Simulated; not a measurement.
# Pd2Si2Th, a composed functional: a self-consistent calculation at fixed positions

Program: an electronic-structure code (development build), plane waves with its own PAW datasets. The cell is strained, with displaced atoms. It was generated, and needn't be a real material.

## Input

Lengths are in Å, energies in eV and positions fractional. Keys for the starting density, mixing and convergence are left out.

```yaml
crystal:
  lattice:
    - [-0.133822, 4.192071, 0.013529]
    - [4.024616, -0.133822, 0.073699]
    - [1.858092, 2.013098, -4.841917]
  atoms:
    - { symbol: Pd, position: [0.75542, 0.2308, 0.510888], spin: 1.0 }
    - { symbol: Pd, position: [0.23616, 0.767611, 0.499062], spin: 1.0 }
    - { symbol: Si, position: [0.354477, 0.387856, 0.222692], spin: 0.0 }
    - { symbol: Si, position: [0.651292, 0.645434, 0.758311], spin: 0.0 }
    - { symbol: Th, position: [0.019112, 0.029086, 0.001308], spin: 0.0 }
kpoints:
  mp_grid: { grid: [3, 3, 2], shift: [0, 0, 0] }
magnetization:
  spin_polarized: true
scf:
  occupations: { method: gaussian, width: 0.0105 }
hamiltonian:
  pseudopotentials: { kind: paw }
  xc:
    exchange: pbe
    correlation: pbe
    exx: { coeff: 0.3, omega: 0.302 }
basis:
  ecutwfc: 420
```

## Result

The hybrid ran on the mesh above. Its free energy and density were then corrected to a 5×5×4 mesh, by adding the change that a PBE run showed between the two meshes.

- Free energy: -28465.2604 eV per cell, -5693.0521 eV per atom (its zero depends on the PAW datasets)
- Valence electrons: 56
- k-points at the start of the run: 10
- Spin: collinear
- Total spin moment of the cell: about -0.1 μB

Electrons near each atom are the smooth valence density's integral over a sphere (radii in Å: Pd 1.40, Si 1.40, Th 1.40). The spheres may overlap, only waves up to 11 Å⁻¹ are summed, and the values aren't ionic charges. The spin moments are the program's own, from other spheres that don't overlap.

| Atom | Electrons | Spin moment, μB |
|---|---|---|
| Pd 1 | 17.81 | 0.03 |
| Pd 2 | 17.79 | 0.03 |
| Si 3 | 3.93 | 0.01 |
| Si 4 | 4.06 | 0.01 |
| Th 5 | 8.56 | 0.01 |

Long-wave Fourier components of the smooth valence density, as its integral over the cell times exp(-iG·r), in electrons:

| h k l | d, Å | Re | Im |
|---|---|---|---|
| 0 0 1 | 4.883 | -22.1 | 0.92 |
| 1 0 0 | 3.858 | 5.15 | -0.65 |
| 1 0 1 | 3.835 | -0.27 | -0.88 |
| 0 1 0 | 3.763 | 6.14 | -0.76 |
| 0 1 1 | 3.668 | 0.38 | -0.86 |
| 1 -1 0 | 2.997 | -17.1 | -0.06 |
| 1 1 1 | 2.808 | -17.5 | -1.09 |
| 1 0 -1 | 2.580 | 3.00 | -0.40 |
| 1 -1 1 | 2.579 | 22.8 | -0.02 |
| 0 1 -1 | 2.575 | 0.20 | -0.70 |
| 1 0 2 | 2.559 | 5.63 | -0.40 |
| 1 -1 -1 | 2.530 | 22.2 | 1.22 |
| 0 1 2 | 2.485 | 3.51 | -0.49 |
| 1 1 0 | 2.467 | 21.4 | -0.01 |

This state isn't known to be the ground state.
